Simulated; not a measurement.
# Na2MgC2O6, a composed functional: a self-consistent calculation at fixed positions

Program: an electronic-structure code (development build), plane waves with its own PAW datasets. The cell matches entry 9009293 of the Crystallography Open Database, at 0.985 times its volume per atom.

## Input

Lengths are in Å, energies in eV and positions fractional. Keys for the starting density, mixing and convergence are left out.

```yaml
crystal:
  lattice:
    - [2.46039138, 1.4205104, 5.44609075]
    - [-2.46039138, 1.4205104, 5.44609075]
    - [0.0, -2.84101084, 5.44609075]
  atoms:
    - { symbol: Na, position: [0.20144, 0.20144, 0.20144] }
    - { symbol: Na, position: [0.79856, 0.79856, 0.79856] }
    - { symbol: Mg, position: [0.0, 0.0, 0.0] }
    - { symbol: C, position: [0.59049, 0.59049, 0.59049] }
    - { symbol: C, position: [0.40951, 0.40951, 0.40951] }
    - { symbol: O, position: [0.79945, 0.29894, 0.66984] }
    - { symbol: O, position: [0.66984, 0.79945, 0.29894] }
    - { symbol: O, position: [0.29894, 0.66984, 0.79945] }
    - { symbol: O, position: [0.20055, 0.70106, 0.33016] }
    - { symbol: O, position: [0.33016, 0.20055, 0.70106] }
    - { symbol: O, position: [0.70106, 0.33016, 0.20055] }
kpoints:
  mp_grid: { grid: [5, 5, 5], shift: [0.5, 0.5, 0.5] }
magnetization:
  spin_polarized: false
scf:
  occupations: { method: fermi_dirac }
  lower_state_search: "off"
hamiltonian:
  pseudopotentials: { kind: paw }
  xc: { exchange: b88, correlation: pbe }
basis:
  ecutwfc: 420
```

## Result

- Free energy: -8823.6075 eV per cell, -802.1461 eV per atom (its zero depends on the PAW datasets)
- Energy extrapolated to zero smearing: -8823.6075 eV per cell
- Valence electrons: 72
- k-points at the start of the run: 23
- Spin: not polarised

Electrons near each atom are the smooth valence density's integral over a sphere (radii in Å: Na 1.40, Mg 1.40, C 1.06, O 0.95). The spheres may overlap, only waves up to 11 Å⁻¹ are summed, and the values aren't ionic charges.

| Atom | Electrons |
|---|---|
| Na 1 | 8.38 |
| Na 2 | 8.38 |
| Mg 3 | 9.62 |
| C 4 | 6.06 |
| C 5 | 6.06 |
| O 6 | 6.02 |
| O 7 | 6.02 |
| O 8 | 6.02 |
| O 9 | 6.02 |
| O 10 | 6.02 |
| O 11 | 6.02 |

Long-wave Fourier components of the smooth valence density, as its integral over the cell times exp(-iG·r), in electrons:

| h k l | d, Å | Re | Im |
|---|---|---|---|
| 1 1 1 | 5.446 | 0.72 | 0.00 |
| 0 0 1 | 4.124 | 3.01 | 0.00 |
| 0 1 0 | 4.124 | 3.01 | 0.00 |
| 1 0 0 | 4.124 | 3.01 | 0.00 |
| 1 1 0 | 3.778 | 6.19 | 0.00 |
| 0 1 1 | 3.778 | 6.19 | 0.00 |
| 1 0 1 | 3.778 | 6.19 | 0.00 |
| 1 2 1 | 2.949 | 0.85 | 0.00 |
| 2 1 1 | 2.949 | 0.85 | 0.00 |
| 1 1 2 | 2.949 | 0.85 | 0.00 |
| 2 2 2 | 2.723 | -18.2 | 0.00 |
| 2 2 1 | 2.593 | 27.7 | 0.00 |
| 1 2 2 | 2.593 | 27.7 | 0.00 |
| 2 1 2 | 2.593 | 27.7 | 0.00 |

This state isn't known to be the ground state.
